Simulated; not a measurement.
# VN, PBE +U: a self-consistent calculation at fixed positions

Program: an electronic-structure code (development build), plane waves with its own PAW datasets. The cell is a known structure type with other elements put in, at an estimated volume. It was generated, and needn't be a real material.

## Input

Lengths are in Å, energies in eV and positions fractional. Keys for the starting density, mixing and convergence are left out.

```yaml
crystal:
  lattice:
    - [0.0, 2.28298633, 2.28298633]
    - [2.28298633, 0.0, 2.28298633]
    - [2.28298633, 2.28298633, 0.0]
  atoms:
    - { symbol: V, position: [0.0, 0.0, 0.0], spin: 2.0 }
    - { symbol: "N", position: [0.25, 0.25, 0.25] }
kpoints:
  mp_grid: { grid: [7, 7, 7], shift: [0.0, 0.0, 0.0] }
magnetization:
  spin_polarized: true
scf:
  occupations: { method: fermi_dirac, width: 0.0151 }
hamiltonian:
  pseudopotentials: { kind: paw }
  xc: pbe
  hubbard:
    projectors: all-electron-ortho-atomic
    sites: [{ species: V, l: d, u_eff: 6.12 }]
basis:
  ecutwfc: 420
```

## Result

- Free energy: -3293.2720 eV per cell, -1646.6360 eV per atom (its zero depends on the PAW datasets)
- Energy extrapolated to zero smearing: -3293.2720 eV per cell
- Valence electrons: 18
- k-points at the start of the run: 20
- Spin: collinear
- Total spin moment of the cell: about 2.0 μB

Electrons near each atom are the smooth valence density's integral over a sphere (radii in Å: V 1.40, N 1.02). The spheres may overlap, only waves up to 11 Å⁻¹ are summed, and the values aren't ionic charges. The spin moments are the program's own, from other spheres that don't overlap.

| Atom | Electrons | Spin moment, μB |
|---|---|---|
| V 1 | 12.75 | 1.67 |
| N 2 | 5.09 | -0.22 |

Eigenvalues of the Hubbard occupation matrices (spin up; spin down):

- V 1 3d: 0.32 0.32 0.32 0.96 0.96; 0.06 0.06 0.15 0.15 0.15

Long-wave Fourier components of the smooth valence density, as its integral over the cell times exp(-iG·r), in electrons:

| h k l | d, Å | Re | Im |
|---|---|---|---|
| 0 0 1 | 2.636 | 7.50 | -3.20 |
| 0 1 0 | 2.636 | 7.50 | -3.20 |
| 1 0 0 | 2.636 | 7.50 | -3.20 |
| 1 1 1 | 2.636 | 7.50 | 3.20 |
| 0 1 1 | 2.283 | 4.08 | 0.00 |
| 1 0 1 | 2.283 | 4.08 | 0.00 |
| 1 1 0 | 2.283 | 4.08 | 0.00 |
| 1 2 1 | 1.614 | 5.55 | 0.00 |
| 2 1 1 | 1.614 | 5.55 | 0.00 |
| 0 1 -1 | 1.614 | 5.55 | 0.00 |
| 1 0 -1 | 1.614 | 5.55 | 0.00 |
| 1 1 2 | 1.614 | 5.55 | 0.00 |
| 1 -1 0 | 1.614 | 5.55 | 0.00 |
| 0 1 2 | 1.377 | 3.18 | 0.74 |

This state isn't known to be the ground state.
